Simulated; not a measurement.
# DyRu2Ge2, r2SCAN: a self-consistent calculation at fixed positions

Program: an electronic-structure code (development build), plane waves with its own PAW datasets. The cell is a known structure type with other elements put in, at an estimated volume. It was generated, and needn't be a real material.

## Input

Lengths are in Å, energies in eV and positions fractional. Keys for the starting density, mixing and convergence are left out.

```yaml
crystal:
  lattice:
    - [0.0, 4.261964, 0.0]
    - [4.261964, 0.0, 0.0]
    - [2.130982, 2.130982, -4.849003]
  atoms:
    - { symbol: Dy, position: [0.0, 0.0, 0.0] }
    - { symbol: Ru, position: [0.75, 0.25, 0.5] }
    - { symbol: Ru, position: [0.25, 0.75, 0.5] }
    - { symbol: Ge, position: [0.354, 0.354, 0.292] }
    - { symbol: Ge, position: [0.646, 0.646, 0.708] }
kpoints:
  mp_grid: { grid: [5, 5, 4], shift: [0.5, 0.5, 0.5] }
magnetization:
  spin_polarized: false
scf:
  occupations: { method: fermi_dirac }
  lower_state_search: standard
hamiltonian:
  pseudopotentials: { kind: paw }
  xc: r2scan
basis:
  ecutwfc: 500
```

## Result

- Free energy: -31003.7917 eV per cell, -6200.7583 eV per atom (its zero depends on the PAW datasets)
- Energy extrapolated to zero smearing: -31003.6239 eV per cell
- Valence electrons: 80
- k-points at the start of the run: 50 (the crystal's symmetry wasn't imposed)
- Spin: not polarised

Electrons near each atom are the smooth valence density's integral over a sphere (radii in Å: Dy 1.40, Ru 1.40, Ge 1.40). The spheres may overlap, only waves up to 11 Å⁻¹ are summed, and the values aren't ionic charges.

| Atom | Electrons |
|---|---|
| Dy 1 | 17.70 |
| Ru 2 | 15.52 |
| Ru 3 | 15.52 |
| Ge 4 | 13.66 |
| Ge 5 | 13.66 |

Long-wave Fourier components of the smooth valence density, as its integral over the cell times exp(-iG·r), in electrons:

| h k l | d, Å | Re | Im |
|---|---|---|---|
| 0 0 1 | 4.849 | -16.2 | 0.00 |
| 0 1 0 | 3.902 | 1.36 | 0.00 |
| 0 1 1 | 3.902 | 1.36 | 0.00 |
| 1 0 0 | 3.902 | 1.37 | 0.00 |
| 1 0 1 | 3.902 | 1.37 | 0.00 |
| 1 1 1 | 3.014 | 12.6 | 0.00 |
| 1 -1 0 | 3.014 | 12.6 | 0.00 |
| 0 1 2 | 2.576 | 27.5 | 0.00 |
| 0 1 -1 | 2.576 | 27.5 | 0.00 |
| 1 0 2 | 2.576 | 27.5 | 0.00 |
| 1 0 -1 | 2.576 | 27.5 | 0.00 |
| 1 1 0 | 2.560 | 23.0 | 0.00 |
| 1 1 2 | 2.560 | 23.0 | 0.00 |
| 1 -1 1 | 2.560 | 23.0 | 0.00 |

This state isn't known to be the ground state.
